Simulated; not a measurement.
# I2La2O4H8, a composed functional: a self-consistent calculation at fixed positions

Program: an electronic-structure code (development build), plane waves with its own PAW datasets. The cell is a known structure type with other elements put in, then strained and with its atoms displaced. It was generated, and needn't be a real material.

## Input

Lengths are in Å, energies in eV and positions fractional. Keys for the starting density, mixing and convergence are left out.

```yaml
crystal:
  lattice:
    - [5.690129, -0.010314, -0.068888]
    - [2.774916, 6.562899, -0.218062]
    - [1.089172, 3.039218, 6.177504]
  atoms:
    - { symbol: I, position: [0.259025, 0.14492, 0.217704] }
    - { symbol: I, position: [0.749824, 0.86433, 0.792083] }
    - { symbol: La, position: [0.297196, 0.415058, 0.476223] }
    - { symbol: La, position: [0.698889, 0.594493, 0.511413] }
    - { symbol: O, position: [0.981527, 0.70022, 0.308828] }
    - { symbol: O, position: [0.033627, 0.273714, 0.712798] }
    - { symbol: O, position: [0.597565, 0.4824, 0.320026] }
    - { symbol: O, position: [0.404322, 0.516316, 0.692501] }
    - { symbol: H, position: [0.973867, 0.724427, 0.162114] }
    - { symbol: H, position: [0.003148, 0.294718, 0.824543] }
    - { symbol: H, position: [0.068558, 0.814368, 0.288777] }
    - { symbol: H, position: [0.922272, 0.174506, 0.721247] }
    - { symbol: H, position: [0.562636, 0.619001, 0.181778] }
    - { symbol: H, position: [0.440409, 0.371349, 0.827208] }
    - { symbol: H, position: [0.736077, 0.358471, 0.257371] }
    - { symbol: H, position: [0.262085, 0.630647, 0.75059] }
kpoints:
  mp_grid: { grid: [4, 3, 3], shift: [0.0, 0.5, 0.5] }
magnetization:
  spin_polarized: false
scf:
  occupations: { method: fermi_dirac }
  lower_state_search: "off"
hamiltonian:
  pseudopotentials: { kind: paw }
  xc:
    exchange: { pbe: { weight: 1.0, kappa: 1.19, mu: 0.2167 } }
    correlation: lda
basis:
  ecutwfc: 420
```

## Result

- Free energy: -30218.0140 eV per cell, -1888.6259 eV per atom (its zero depends on the PAW datasets)
- Energy extrapolated to zero smearing: -30217.9397 eV per cell
- Valence electrons: 88
- k-points at the start of the run: 19
- Spin: not polarised

Electrons near each atom are the smooth valence density's integral over a sphere (radii in Å: I 1.40, La 1.40, O 0.95, H 0.66). The spheres may overlap, only waves up to 11 Å⁻¹ are summed, and the values aren't ionic charges.

| Atom | Electrons |
|---|---|
| I 1 | 15.17 |
| I 2 | 15.16 |
| La 3 | 9.02 |
| La 4 | 9.00 |
| O 5 | 6.18 |
| O 6 | 6.18 |
| O 7 | 6.16 |
| O 8 | 6.11 |
| H 9 | 1.06 |
| H 10 | 1.48 |
| H 11 | 0.87 |
| H 12 | 0.80 |
| H 13 | 0.98 |
| H 14 | 0.93 |
| H 15 | 0.76 |
| H 16 | 0.82 |

Long-wave Fourier components of the smooth valence density, as its integral over the cell times exp(-iG·r), in electrons:

| h k l | d, Å | Re | Im |
|---|---|---|---|
| 0 0 1 | 6.273 | -16.6 | -0.47 |
| 0 1 0 | 5.976 | -10.7 | -0.50 |
| 0 1 1 | 5.658 | 11.1 | 1.17 |
| 1 0 0 | 5.243 | -2.33 | -0.32 |
| 1 1 0 | 4.933 | -17.5 | 1.20 |
| 1 1 1 | 4.657 | -14.0 | 1.93 |
| 1 0 -1 | 4.082 | 21.4 | -0.30 |
| 1 0 1 | 3.967 | -13.6 | 1.46 |
| 0 1 -1 | 3.638 | 25.0 | -1.69 |
| 1 2 1 | 3.437 | -3.48 | -0.26 |
| 0 1 2 | 3.424 | -22.3 | 1.32 |
| 1 1 -1 | 3.392 | 4.14 | -0.93 |
| 1 -1 0 | 3.377 | 31.0 | 0.37 |
| 1 -1 -1 | 3.349 | 24.9 | 0.07 |

This state isn't known to be the ground state.
